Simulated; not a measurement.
# Y2Se6Ag2Ba2, a composed functional: a self-consistent calculation at fixed positions

Program: an electronic-structure code (development build), plane waves with its own PAW datasets. The cell is a slab in vacuum. It was generated, and needn't be a real material.

## Input

Lengths are in Å, energies in eV and positions fractional. Keys for the starting density, mixing and convergence are left out.

```yaml
crystal:
  lattice:
    - [13.519349, 0.0, 0.0]
    - [0.607956, -4.21419, 0.0]
    - [0.0, 0.0, 16.974756]
  atoms:
    - { symbol: "Y", position: [0.791886, 0.786901, 0.217937] }
    - { symbol: "Y", position: [0.454154, 0.903952, 0.064001] }
    - { symbol: Se, position: [0.67945, 0.288253, 0.307103] }
    - { symbol: Se, position: [0.210613, 0.997924, 0.268312] }
    - { symbol: Se, position: [0.905248, 0.218955, 0.148009] }
    - { symbol: Se, position: [0.396906, 0.404175, 0.186166] }
    - { symbol: Ag, position: [0.603107, 0.295727, 0.155404] }
    - { symbol: Ag, position: [0.002304, 0.082197, 0.285369] }
    - { symbol: Se, position: [0.223634, 0.064246, 0.02517] }
    - { symbol: Se, position: [0.665431, 0.788115, 0.080329] }
    - { symbol: Ba, position: [0.470752, 0.872426, 0.323246] }
    - { symbol: Ba, position: [0.126458, 0.524494, 0.135918] }
kpoints:
  mp_grid: { grid: [2, 4, 1], shift: [0.0, 0.5, 0.0] }
magnetization:
  spin_polarized: false
scf:
  occupations: { method: cold, width: 0.0104 }
  lower_state_search: "off"
hamiltonian:
  pseudopotentials: { kind: paw }
  xc: { exchange: rpw86, correlation: pbe }
basis:
  ecutwfc: 420
```

## Result

- Free energy: -68086.2501 eV per cell, -5673.8542 eV per atom (its zero depends on the PAW datasets)
- Energy extrapolated to zero smearing: -68086.2501 eV per cell
- Valence electrons: 176
- k-points at the start of the run: 4
- Spin: not polarised

Electrons near each atom are the smooth valence density's integral over a sphere (radii in Å: Y 1.40, Se 1.40, Ag 1.40, Ba 1.40). The spheres may overlap, only waves up to 11 Å⁻¹ are summed, and the values aren't ionic charges.

| Atom | Electrons |
|---|---|
| Y 1 | 8.73 |
| Y 2 | 8.69 |
| Se 3 | 14.99 |
| Se 4 | 14.86 |
| Se 5 | 15.00 |
| Se 6 | 14.94 |
| Ag 7 | 18.11 |
| Ag 8 | 17.89 |
| Se 9 | 14.92 |
| Se 10 | 15.05 |
| Ba 11 | 7.29 |
| Ba 12 | 7.36 |

Long-wave Fourier components of the smooth valence density, as its integral over the cell times exp(-iG·r), in electrons:

| h k l | d, Å | Re | Im |
|---|---|---|---|
| 0 0 1 | 16.975 | 58.1 | -132 |
| 1 0 0 | 13.381 | -13.6 | 5.84 |
| 1 0 1 | 10.508 | -0.66 | 2.45 |
| 1 0 -1 | 10.508 | -23.8 | -8.63 |
| 0 0 2 | 8.487 | -50.1 | -51.0 |
| 1 0 2 | 7.167 | -0.95 | 2.14 |
| 1 0 -2 | 7.167 | -19.8 | -24.8 |
| 2 0 0 | 6.690 | -6.01 | -21.4 |
| 2 0 1 | 6.224 | -21.5 | -10.1 |
| 2 0 -1 | 6.224 | 2.45 | -4.38 |
| 0 0 3 | 5.658 | -2.61 | 5.97 |
| 2 0 2 | 5.254 | -9.97 | -5.17 |
| 2 0 -2 | 5.254 | -12.2 | -3.15 |
| 1 0 3 | 5.212 | 15.5 | 2.24 |

This state isn't known to be the ground state.
